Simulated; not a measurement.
# SNC2H4Cl2, PBE: a self-consistent calculation at fixed positions

Program: an electronic-structure code (development build), plane waves with its own PAW datasets. The system is an isolated atom, molecule or cluster in a periodic box.

## Input

Lengths are in Å, energies in eV and positions fractional. Keys for the starting density, mixing and convergence are left out.

```yaml
crystal:
  lattice:
    - [10.4419, 0.0, 0.0]
    - [0.0, 10.850486, 0.0]
    - [0.0, 0.0, 12.667531]
  atoms:
    - { symbol: S, position: [0.495500631, 0.552204012, 0.356586449] }
    - { symbol: "N", position: [0.617672321, 0.564605003, 0.432796517] }
    - { symbol: C, position: [0.591062047, 0.506776806, 0.5392794], spin: 1.0 }
    - { symbol: C, position: [0.468488098, 0.560864699, 0.585813191] }
    - { symbol: H, position: [0.514429427, 0.627773772, 0.279672336] }
    - { symbol: H, position: [0.625578778, 0.660945269, 0.449312117] }
    - { symbol: Cl, position: [0.574146123, 0.339054731, 0.527866817] }
    - { symbol: H, position: [0.374421222, 0.508189912, 0.552407598] }
    - { symbol: H, position: [0.455085015, 0.651498963, 0.566233155] }
    - { symbol: Cl, position: [0.466255572, 0.538959676, 0.720327664] }
kpoints:
  mp_grid: { grid: [1, 1, 1], shift: [0.0, 0.0, 0.0] }
magnetization:
  spin_polarized: true
scf:
  occupations: { method: gaussian, width: 0.165 }
hamiltonian:
  pseudopotentials: { kind: paw }
  xc: pbe
basis:
  ecutwfc: 420
```

## Result

- Free energy: -4007.7554 eV per cell, -400.7755 eV per atom (its zero depends on the PAW datasets)
- Energy extrapolated to zero smearing: -4007.7554 eV per cell
- Valence electrons: 37
- k-points at the start of the run: 1
- Spin: collinear
- Total spin moment of the cell: about 1.0 μB

Electrons near each atom are the smooth valence density's integral over a sphere (radii in Å: S 1.32, N 1.02, C 1.06, H 0.66, Cl 1.28). The spheres may overlap, only waves up to 11 Å⁻¹ are summed, and the values aren't ionic charges. The spin moments are the program's own, from other spheres that don't overlap.

| Atom | Electrons | Spin moment, μB |
|---|---|---|
| S 1 | 6.13 | 0.01 |
| N 2 | 5.41 | 0.03 |
| C 3 | 4.08 | 0.30 |
| C 4 | 4.55 | 0.01 |
| H 5 | 0.82 | 0.00 |
| H 6 | 0.88 | 0.00 |
| Cl 7 | 6.25 | 0.04 |
| H 8 | 0.74 | 0.02 |
| H 9 | 0.97 | 0.00 |
| Cl 10 | 6.42 | 0.00 |

Long-wave Fourier components of the smooth valence density, as its integral over the cell times exp(-iG·r), in electrons:

| h k l | d, Å | Re | Im |
|---|---|---|---|
| 0 0 1 | 12.668 | -25.8 | 3.75 |
| 0 1 0 | 10.851 | -29.8 | 3.39 |
| 1 0 0 | 10.442 | -31.6 | 5.80 |
| 0 1 1 | 8.241 | 21.3 | -3.85 |
| 0 1 -1 | 8.241 | 18.8 | 2.76 |
| 1 0 1 | 8.057 | 23.9 | -10.0 |
| 1 0 -1 | 8.057 | 18.9 | -2.82 |
| 1 1 0 | 7.524 | 26.9 | -6.97 |
| 1 -1 0 | 7.524 | 24.1 | -0.90 |
| 1 1 1 | 6.469 | -21.1 | 9.77 |
| 1 1 -1 | 6.469 | -14.6 | 0.28 |
| 1 -1 1 | 6.469 | -16.9 | 5.82 |
| 1 -1 -1 | 6.469 | -14.1 | 2.52 |
| 0 0 2 | 6.334 | 7.58 | -0.94 |

This state isn't known to be the ground state.
